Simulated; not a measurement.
# Be3Sb3W2Se2, r2SCAN: a self-consistent calculation at fixed positions

Program: an electronic-structure code (development build), plane waves with its own PAW datasets. The cell is a stack of two films. It was generated, and needn't be a real material.

## Input

Lengths are in Å, energies in eV and positions fractional. Keys for the starting density, mixing and convergence are left out.

```yaml
crystal:
  lattice:
    - [3.829258, -0.003773, -0.055774]
    - [1.911362, 3.417556, -0.055371]
    - [-0.228245, -0.129871, 16.105011]
  atoms:
    - { symbol: Be, position: [0.069748, 0.90663, 0.062888] }
    - { symbol: Be, position: [0.437583, 0.239493, 0.249428] }
    - { symbol: Be, position: [0.774731, 0.611475, 0.442693] }
    - { symbol: Sb, position: [0.432555, 0.249058, 0.118763] }
    - { symbol: Sb, position: [0.772872, 0.570471, 0.306228] }
    - { symbol: Sb, position: [0.088701, 0.939371, 0.489038] }
    - { symbol: W, position: [0.486201, 0.904181, 0.723459] }
    - { symbol: W, position: [0.874781, 0.206453, 0.939448] }
    - { symbol: Se, position: [0.899342, 0.207799, 0.621181] }
    - { symbol: Se, position: [0.207755, 0.570845, 0.838214] }
kpoints:
  mp_grid: { grid: [5, 5, 2], shift: [0.5, 0.0, 0.0] }
magnetization:
  spin_polarized: false
scf:
  occupations: { method: fermi_dirac }
  lower_state_search: "off"
hamiltonian:
  pseudopotentials: { kind: paw }
  xc: r2scan
basis:
  ecutwfc: 500
```

## Result

- Free energy: -51518.7585 eV per cell, -5151.8758 eV per atom (its zero depends on the PAW datasets)
- Energy extrapolated to zero smearing: -51518.6395 eV per cell
- Valence electrons: 111
- k-points at the start of the run: 26
- Spin: not polarised

Electrons near each atom are the smooth valence density's integral over a sphere (radii in Å: Be 1.31, Sb 1.40, W 1.40, Se 1.40). The spheres may overlap, only waves up to 11 Å⁻¹ are summed, and the values aren't ionic charges.

| Atom | Electrons |
|---|---|
| Be 1 | 2.21 |
| Be 2 | 2.27 |
| Be 3 | 2.34 |
| Sb 4 | 13.33 |
| Sb 5 | 13.32 |
| Sb 6 | 13.42 |
| W 7 | 11.99 |
| W 8 | 12.01 |
| Se 9 | 15.24 |
| Se 10 | 15.08 |

Long-wave Fourier components of the smooth valence density, as its integral over the cell times exp(-iG·r), in electrons:

| h k l | d, Å | Re | Im |
|---|---|---|---|
| 0 0 1 | 16.098 | -1.67 | 14.7 |
| 0 0 2 | 8.049 | -3.74 | 0.03 |
| 0 0 3 | 5.366 | -3.77 | 4.83 |
| 0 0 4 | 4.025 | -9.64 | -5.35 |
| 0 1 0 | 3.419 | 2.10 | -11.3 |
| 0 1 -1 | 3.356 | -10.4 | -17.7 |
| 1 0 0 | 3.344 | 10.9 | 1.37 |
| 1 1 0 | 3.337 | 11.9 | -5.62 |
| 0 1 1 | 3.334 | -12.4 | -1.32 |
| 1 1 -1 | 3.289 | -7.73 | 8.00 |
| 1 0 -1 | 3.285 | -22.0 | -15.1 |
| 1 0 1 | 3.263 | -3.81 | 0.12 |
| 1 1 1 | 3.246 | -6.37 | 31.2 |
| 0 0 5 | 3.220 | -21.3 | -3.26 |

This state isn't known to be the ground state.
